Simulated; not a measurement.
# Zr, a composed functional: a self-consistent calculation at fixed positions

Program: an electronic-structure code (development build), plane waves with its own PAW datasets. The cell is a known structure type with other elements put in, then strained and with its atoms displaced. It was generated, and needn't be a real material.

## Input

Lengths are in Å, energies in eV and positions fractional. Keys for the starting density, mixing and convergence are left out.

```yaml
crystal:
  lattice:
    - [-0.001682, 1.991453, 1.993559]
    - [1.987484, -0.004902, 1.996779]
    - [1.994575, 2.001764, -0.011993]
  atoms:
    - { symbol: Zr, position: [0.033843, 0.050542, 0.159333] }
kpoints:
  mp_grid: { grid: [8, 8, 8], shift: [0.5, 0.0, 0.5] }
magnetization:
  spin_polarized: false
scf:
  occupations: { method: fermi_dirac }
  lower_state_search: "off"
hamiltonian:
  pseudopotentials: { kind: paw }
  xc:
    exchange: { pbe: { weight: 1.0, kappa: 0.698, mu: 0.142 } }
    correlation: pbesol
basis:
  ecutwfc: 420
```

## Result

- Free energy: -4139.3180 eV per cell, -4139.3180 eV per atom (its zero depends on the PAW datasets)
- Energy extrapolated to zero smearing: -4139.3059 eV per cell
- Valence electrons: 12
- k-points at the start of the run: 256
- Spin: not polarised

Electrons near each atom are the smooth valence density's integral over a sphere (radii in Å: Zr 1.40). The spheres may overlap, only waves up to 11 Å⁻¹ are summed, and the values aren't ionic charges.

| Atom | Electrons |
|---|---|
| Zr 1 | 10.85 |

Long-wave Fourier components of the smooth valence density, as its integral over the cell times exp(-iG·r), in electrons:

| h k l | d, Å | Re | Im |
|---|---|---|---|
| 0 0 1 | 2.318 | 2.24 | -3.49 |
| 0 1 0 | 2.307 | 3.90 | -1.28 |
| 1 0 0 | 2.302 | 4.00 | -0.86 |
| 1 1 1 | 2.299 | 0.16 | -4.08 |
| 1 1 0 | 2.001 | 2.72 | -1.60 |
| 1 0 1 | 1.999 | 1.10 | -2.96 |
| 0 1 1 | 1.992 | 0.78 | -3.03 |
| 0 1 -1 | 1.420 | 0.88 | 0.71 |
| 1 0 -1 | 1.415 | 0.78 | 0.79 |
| 1 1 2 | 1.413 | -0.91 | -0.63 |
| 1 -1 0 | 1.409 | 1.08 | 0.11 |
| 2 1 1 | 1.409 | -0.19 | -1.07 |
| 1 2 1 | 1.409 | -0.30 | -1.04 |
| 1 1 -1 | 1.210 | 0.32 | 0.16 |

This state isn't known to be the ground state.
